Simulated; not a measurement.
# YRh3B, r2SCAN with spin-orbit coupling: a self-consistent calculation at fixed positions

Program: an electronic-structure code (development build), plane waves with its own PAW datasets. The cell matches entry 1511319 of the Crystallography Open Database, at 0.995 times its volume per atom.

## Input

Lengths are in Å, energies in eV and positions fractional. Keys for the starting density, mixing and convergence are left out.

```yaml
crystal:
  lattice:
    - [4.157382, 0.0, 0.0]
    - [0.0, 4.157382, 0.0]
    - [0.0, 0.0, 4.157382]
  atoms:
    - { symbol: "Y", position: [0.0, 0.0, 0.0] }
    - { symbol: Rh, position: [0.0, 0.5, 0.5] }
    - { symbol: Rh, position: [0.5, 0.0, 0.5] }
    - { symbol: Rh, position: [0.5, 0.5, 0.0] }
    - { symbol: B, position: [0.5, 0.5, 0.5] }
kpoints:
  mp_grid: { grid: [4, 4, 4], shift: [0.5, 0.5, 0.5] }
magnetization:
  noncollinear: true
  spin_orbit: true
scf:
  occupations: { method: methfessel_paxton, width: 0.0275 }
hamiltonian:
  pseudopotentials: { kind: paw_fr }
  xc: r2scan
basis:
  ecutwfc: 500
```

## Result

- Free energy: -23240.9294 eV per cell, -4648.1859 eV per atom (its zero depends on the PAW datasets)
- Energy extrapolated to zero smearing: -23240.9288 eV per cell
- Valence electrons: 65
- k-points at the start of the run: 4
- Spin: spinor wavefunctions, with every site's spin moment under 0.01 μB

Electrons near each atom are the smooth valence density's integral over a sphere (radii in Å: Y 1.40, Rh 1.40, B 1.15). The spheres may overlap, only waves up to 11 Å⁻¹ are summed, and the values aren't ionic charges.

| Atom | Electrons |
|---|---|
| Y 1 | 8.98 |
| Rh 2 | 16.55 |
| Rh 3 | 16.55 |
| Rh 4 | 16.55 |
| B 5 | 3.48 |

Long-wave Fourier components of the smooth valence density, as its integral over the cell times exp(-iG·r), in electrons:

| h k l | d, Å | Re | Im |
|---|---|---|---|
| 0 0 1 | 4.157 | -8.06 | 0.00 |
| 0 1 0 | 4.157 | -8.06 | 0.00 |
| 1 0 0 | 4.157 | -8.06 | 0.00 |
| 0 1 1 | 2.940 | -4.16 | 0.00 |
| 0 1 -1 | 2.940 | -4.16 | 0.00 |
| 1 0 1 | 2.940 | -4.16 | 0.00 |
| 1 0 -1 | 2.940 | -4.16 | 0.00 |
| 1 1 0 | 2.940 | -4.16 | 0.00 |
| 1 -1 0 | 2.940 | -4.16 | 0.00 |
| 1 1 1 | 2.400 | 28.6 | 0.00 |
| 1 1 -1 | 2.400 | 28.6 | 0.00 |
| 1 -1 1 | 2.400 | 28.6 | 0.00 |
| 1 -1 -1 | 2.400 | 28.6 | 0.00 |
| 0 0 2 | 2.079 | 24.7 | 0.00 |

A later search on this cell and these settings reached a state 3.8 meV per atom lower, so the state above isn't the ground state.
